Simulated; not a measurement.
# Y2Al3Si2As2Li2Be2, r2SCAN: a self-consistent calculation at fixed positions

Program: an electronic-structure code (development build), plane waves with its own PAW datasets. The cell is a stack of two films. It was generated, and needn't be a real material.

## Input

Lengths are in Å, energies in eV and positions fractional. Keys for the starting density, mixing and convergence are left out.

```yaml
crystal:
  lattice:
    - [4.032638, -0.062682, 0.082119]
    - [0.103359, -6.140406, 0.111076]
    - [0.194496, -0.159545, 9.437241]
  atoms:
    - { symbol: "Y", position: [0.801918, 0.117557, 0.104033] }
    - { symbol: "Y", position: [0.336849, 0.761246, 0.386658] }
    - { symbol: Al, position: [0.340158, 0.274971, 0.301301] }
    - { symbol: Al, position: [0.862915, 0.571315, 0.159586] }
    - { symbol: Al, position: [0.837386, 0.537424, 0.501642] }
    - { symbol: Si, position: [0.329894, 0.761064, 0.071461] }
    - { symbol: Si, position: [0.857332, 0.114174, 0.414424] }
    - { symbol: As, position: [0.581103, 0.851916, 0.872011] }
    - { symbol: As, position: [0.102413, 0.331357, 0.690116] }
    - { symbol: Li, position: [0.640686, 0.483307, 0.850634] }
    - { symbol: Li, position: [0.131405, 0.751274, 0.73389] }
    - { symbol: Be, position: [0.632149, 0.091211, 0.681033] }
    - { symbol: Be, position: [0.061981, 0.125288, 0.886985] }
kpoints:
  mp_grid: { grid: [5, 3, 2], shift: [0.0, 0.0, 0.5] }
magnetization:
  spin_polarized: false
scf:
  occupations: { method: fermi_dirac, width: 0.0523 }
  lower_state_search: "off"
hamiltonian:
  pseudopotentials: { kind: paw }
  xc: r2scan
basis:
  ecutwfc: 500
```

## Result

- Free energy: -20942.6133 eV per cell, -1610.9703 eV per atom (its zero depends on the PAW datasets)
- Energy extrapolated to zero smearing: -20942.5844 eV per cell
- Valence electrons: 79
- k-points at the start of the run: 15
- Spin: not polarised

Electrons near each atom are the smooth valence density's integral over a sphere (radii in Å: Y 1.40, Al 1.40, Si 1.40, As 1.40, Li 1.40, Be 1.31). The spheres may overlap, only waves up to 11 Å⁻¹ are summed, and the values aren't ionic charges.

| Atom | Electrons |
|---|---|
| Y 1 | 9.13 |
| Y 2 | 9.04 |
| Al 3 | 2.21 |
| Al 4 | 2.19 |
| Al 5 | 2.22 |
| Si 6 | 3.64 |
| Si 7 | 3.36 |
| As 8 | 14.51 |
| As 9 | 14.27 |
| Li 10 | 2.91 |
| Li 11 | 2.86 |
| Be 12 | 1.60 |
| Be 13 | 1.92 |

Long-wave Fourier components of the smooth valence density, as its integral over the cell times exp(-iG·r), in electrons:

| h k l | d, Å | Re | Im |
|---|---|---|---|
| 0 0 1 | 9.427 | 5.16 | 10.7 |
| 0 1 0 | 6.135 | 6.66 | 2.67 |
| 0 1 1 | 5.224 | 13.6 | 0.01 |
| 0 1 -1 | 5.064 | 6.92 | 8.63 |
| 0 0 2 | 4.714 | -7.72 | 6.00 |
| 1 0 0 | 4.029 | -0.67 | 0.59 |
| 0 1 2 | 3.801 | -17.0 | 12.8 |
| 1 0 1 | 3.759 | -5.51 | 15.8 |
| 0 1 -2 | 3.678 | 27.9 | 0.03 |
| 1 0 -1 | 3.652 | -9.89 | 10.8 |
| 1 1 0 | 3.417 | -6.16 | -10.4 |
| 1 -1 0 | 3.320 | -8.85 | 27.2 |
| 1 1 1 | 3.268 | 4.80 | -19.0 |
| 1 1 -1 | 3.159 | -7.82 | 20.1 |

This state isn't known to be the ground state.
